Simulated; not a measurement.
# La2O8Nb2, PBEsol: a self-consistent calculation at fixed positions

Program: an electronic-structure code (development build), plane waves with its own PAW datasets. The cell is disordered. It was generated, and needn't be a real material.

## Input

Lengths are in Å, energies in eV and positions fractional. Keys for the starting density, mixing and convergence are left out.

```yaml
crystal:
  lattice:
    - [5.787098, 0.560832, -0.606433]
    - [-0.132219, 5.73802, -0.401071]
    - [-0.756363, 0.540729, 5.682651]
  atoms:
    - { symbol: La, position: [0.62236, 0.87569, 0.535228] }
    - { symbol: La, position: [0.276233, 0.405826, 0.600574] }
    - { symbol: O, position: [0.355945, 0.009502, 0.878035] }
    - { symbol: O, position: [0.891969, 0.50539, 0.774201] }
    - { symbol: O, position: [0.10867, 0.123162, 0.253145] }
    - { symbol: O, position: [0.070151, 0.91398, 0.77095] }
    - { symbol: O, position: [0.733175, 0.255392, 0.786932] }
    - { symbol: O, position: [0.397586, 0.66063, 0.150136] }
    - { symbol: O, position: [0.298393, 0.288794, 0.125183] }
    - { symbol: O, position: [0.060668, 0.19183, 0.902321] }
    - { symbol: Nb, position: [0.90893, 0.793051, 0.101298] }
    - { symbol: Nb, position: [0.725266, 0.370011, 0.29453] }
kpoints:
  mp_grid: { grid: [3, 3, 3], shift: [0.5, 0.0, 0.5] }
magnetization:
  spin_polarized: false
scf:
  occupations: { method: fermi_dirac }
  lower_state_search: "off"
hamiltonian:
  pseudopotentials: { kind: paw }
  xc: pbesol
total_charge: -2
basis:
  ecutwfc: 420
```

## Result

- Free energy: -25759.8490 eV per cell, -2146.6541 eV per atom (its zero depends on the PAW datasets)
- Energy extrapolated to zero smearing: -25759.6487 eV per cell
- Valence electrons: 98
- k-points at the start of the run: 14
- Spin: not polarised

Electrons near each atom are the smooth valence density's integral over a sphere (radii in Å: La 1.40, O 0.95, Nb 1.40). The spheres may overlap, only waves up to 11 Å⁻¹ are summed, and the values aren't ionic charges.

| Atom | Electrons |
|---|---|
| La 1 | 8.33 |
| La 2 | 8.24 |
| O 3 | 5.40 |
| O 4 | 5.47 |
| O 5 | 5.47 |
| O 6 | 5.44 |
| O 7 | 5.45 |
| O 8 | 5.42 |
| O 9 | 5.42 |
| O 10 | 5.39 |
| Nb 11 | 11.03 |
| Nb 12 | 11.13 |

Long-wave Fourier components of the smooth valence density, as its integral over the cell times exp(-iG·r), in electrons:

| h k l | d, Å | Re | Im |
|---|---|---|---|
| 0 1 0 | 5.729 | 0.82 | -8.74 |
| 1 0 0 | 5.676 | 8.77 | 2.02 |
| 0 0 1 | 5.606 | 9.77 | -0.71 |
| 1 0 -1 | 4.535 | 7.93 | -10.4 |
| 1 1 0 | 4.223 | -0.66 | -6.19 |
| 0 1 1 | 4.105 | 7.34 | 7.18 |
| 0 1 -1 | 3.916 | 4.07 | -4.14 |
| 1 -1 0 | 3.864 | 8.91 | -5.99 |
| 1 1 -1 | 3.614 | 1.53 | 3.10 |
| 1 0 1 | 3.602 | 10.8 | -1.72 |
| 1 -1 -1 | 3.500 | 5.24 | 1.48 |
| 1 1 1 | 3.175 | 1.37 | -6.81 |
| 1 -1 1 | 2.937 | 6.16 | -16.2 |
| 0 2 0 | 2.864 | -6.68 | 10.9 |

This state isn't known to be the ground state.
